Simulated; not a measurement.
# IrC2N2, r2SCAN: a self-consistent calculation at fixed positions

Program: an electronic-structure code (development build), plane waves with its own PAW datasets. The system is an isolated atom, molecule or cluster in a periodic box.

## Input

Lengths are in Å, energies in eV and positions fractional. Keys for the starting density, mixing and convergence are left out.

```yaml
crystal:
  lattice:
    - [15.45466, 0.0, 0.0]
    - [0.0, 15.45466, 0.0]
    - [0.0, 0.0, 15.45466]
  atoms:
    - { symbol: Ir, position: [0.5, 0.5, 0.5], spin: 1 }
    - { symbol: C, position: [0.616844036, 0.5, 0.581058274] }
    - { symbol: "N", position: [0.678515264, 0.5, 0.623841487] }
    - { symbol: C, position: [0.383155964, 0.5, 0.581058274] }
    - { symbol: "N", position: [0.321484736, 0.5, 0.623841487] }
kpoints:
  mp_grid: { grid: [1, 1, 1], shift: [0.0, 0.0, 0.0] }
magnetization:
  spin_polarized: true
scf:
  occupations: { method: fermi_dirac }
hamiltonian:
  pseudopotentials: { kind: paw }
  xc: r2scan
basis:
  ecutwfc: 500
```

## Result

- Free energy: -13212.9016 eV per cell, -2642.5803 eV per atom (its zero depends on the PAW datasets)
- Energy extrapolated to zero smearing: -13212.9007 eV per cell
- Valence electrons: 35
- k-points at the start of the run: 1
- Spin: collinear
- Total spin moment of the cell: about 1.0 μB

Electrons near each atom are the smooth valence density's integral over a sphere (radii in Å: Ir 1.40, C 1.06, N 1.02). The spheres may overlap, only waves up to 11 Å⁻¹ are summed, and the values aren't ionic charges. The spin moments are the program's own, from other spheres that don't overlap.

| Atom | Electrons | Spin moment, μB |
|---|---|---|
| Ir 1 | 15.45 | 0.64 |
| C 2 | 4.54 | -0.01 |
| N 3 | 5.21 | -0.01 |
| C 4 | 4.54 | -0.01 |
| N 5 | 5.21 | -0.01 |

Long-wave Fourier components of the smooth valence density, as its integral over the cell times exp(-iG·r), in electrons:

| h k l | d, Å | Re | Im |
|---|---|---|---|
| 0 0 1 | 15.455 | -30.3 | 11.1 |
| 0 1 0 | 15.455 | -34.3 | 0.00 |
| 1 0 0 | 15.455 | -26.4 | 0.00 |
| 0 1 1 | 10.928 | 29.7 | -10.9 |
| 0 1 -1 | 10.928 | 29.7 | 10.9 |
| 1 0 1 | 10.928 | 23.9 | -5.88 |
| 1 0 -1 | 10.928 | 23.9 | 5.88 |
| 1 1 0 | 10.928 | 25.8 | 0.00 |
| 1 -1 0 | 10.928 | 25.8 | 0.00 |
| 1 1 1 | 8.923 | -23.4 | 5.76 |
| 1 1 -1 | 8.923 | -23.4 | -5.76 |
| 1 -1 1 | 8.923 | -23.4 | 5.76 |
| 1 -1 -1 | 8.923 | -23.4 | -5.76 |
| 0 0 2 | 7.727 | 19.1 | -16.1 |

This state isn't known to be the ground state.
